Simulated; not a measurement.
# I6Cs2Pt, PBE: a self-consistent calculation at fixed positions

Program: an electronic-structure code (development build), plane waves with its own PAW datasets. The cell matches entry 1530777 of the Crystallography Open Database, at 0.984 times its volume per atom.

## Input

Lengths are in Å, energies in eV and positions fractional. Keys for the starting density, mixing and convergence are left out.

```yaml
crystal:
  lattice:
    - [0.0, 5.649361, 5.649361]
    - [5.649361, 0.0, 5.649361]
    - [5.649361, 5.649361, 0.0]
  atoms:
    - { symbol: I, position: [0.7647, 0.2353, 0.2353] }
    - { symbol: I, position: [0.2353, 0.7647, 0.2353] }
    - { symbol: I, position: [0.2353, 0.7647, 0.7647] }
    - { symbol: I, position: [0.7647, 0.2353, 0.7647] }
    - { symbol: I, position: [0.2353, 0.2353, 0.7647] }
    - { symbol: I, position: [0.7647, 0.7647, 0.2353] }
    - { symbol: Cs, position: [0.25, 0.25, 0.25] }
    - { symbol: Cs, position: [0.75, 0.75, 0.75] }
    - { symbol: Pt, position: [0.0, 0.0, 0.0] }
kpoints:
  mp_grid: { grid: [3, 3, 3], shift: [0.0, 0.0, 0.0] }
magnetization:
  spin_polarized: false
scf:
  occupations: { method: fermi_dirac }
  lower_state_search: "off"
hamiltonian:
  pseudopotentials: { kind: paw }
  xc: pbe
basis:
  ecutwfc: 420
```

## Result

- Free energy: -68949.2658 eV per cell, -7661.0295 eV per atom (its zero depends on the PAW datasets)
- Energy extrapolated to zero smearing: -68949.2596 eV per cell
- Valence electrons: 138
- k-points at the start of the run: 4
- Spin: not polarised

Electrons near each atom are the smooth valence density's integral over a sphere (radii in Å: I 1.40, Cs 1.40, Pt 1.40). The spheres may overlap, only waves up to 11 Å⁻¹ are summed, and the values aren't ionic charges.

| Atom | Electrons |
|---|---|
| I 1 | 15.12 |
| I 2 | 15.12 |
| I 3 | 15.12 |
| I 4 | 15.12 |
| I 5 | 15.12 |
| I 6 | 15.12 |
| Cs 7 | 6.70 |
| Cs 8 | 6.70 |
| Pt 9 | 17.02 |

Long-wave Fourier components of the smooth valence density, as its integral over the cell times exp(-iG·r), in electrons:

| h k l | d, Å | Re | Im |
|---|---|---|---|
| 0 0 1 | 6.523 | 24.3 | 0.00 |
| 0 1 0 | 6.523 | 24.3 | 0.00 |
| 1 0 0 | 6.523 | 24.3 | 0.00 |
| 1 1 1 | 6.523 | 24.3 | 0.00 |
| 0 1 1 | 5.649 | 31.9 | 0.00 |
| 1 0 1 | 5.649 | 31.9 | 0.00 |
| 1 1 0 | 5.649 | 31.9 | 0.00 |
| 0 1 -1 | 3.995 | -1.64 | 0.00 |
| 1 0 -1 | 3.995 | -1.64 | 0.00 |
| 1 1 2 | 3.995 | -1.64 | 0.00 |
| 1 2 1 | 3.995 | -1.64 | 0.00 |
| 1 -1 0 | 3.995 | -1.64 | 0.00 |
| 2 1 1 | 3.995 | -1.64 | 0.00 |
| 0 1 2 | 3.407 | 10.0 | 0.00 |

This state isn't known to be the ground state.
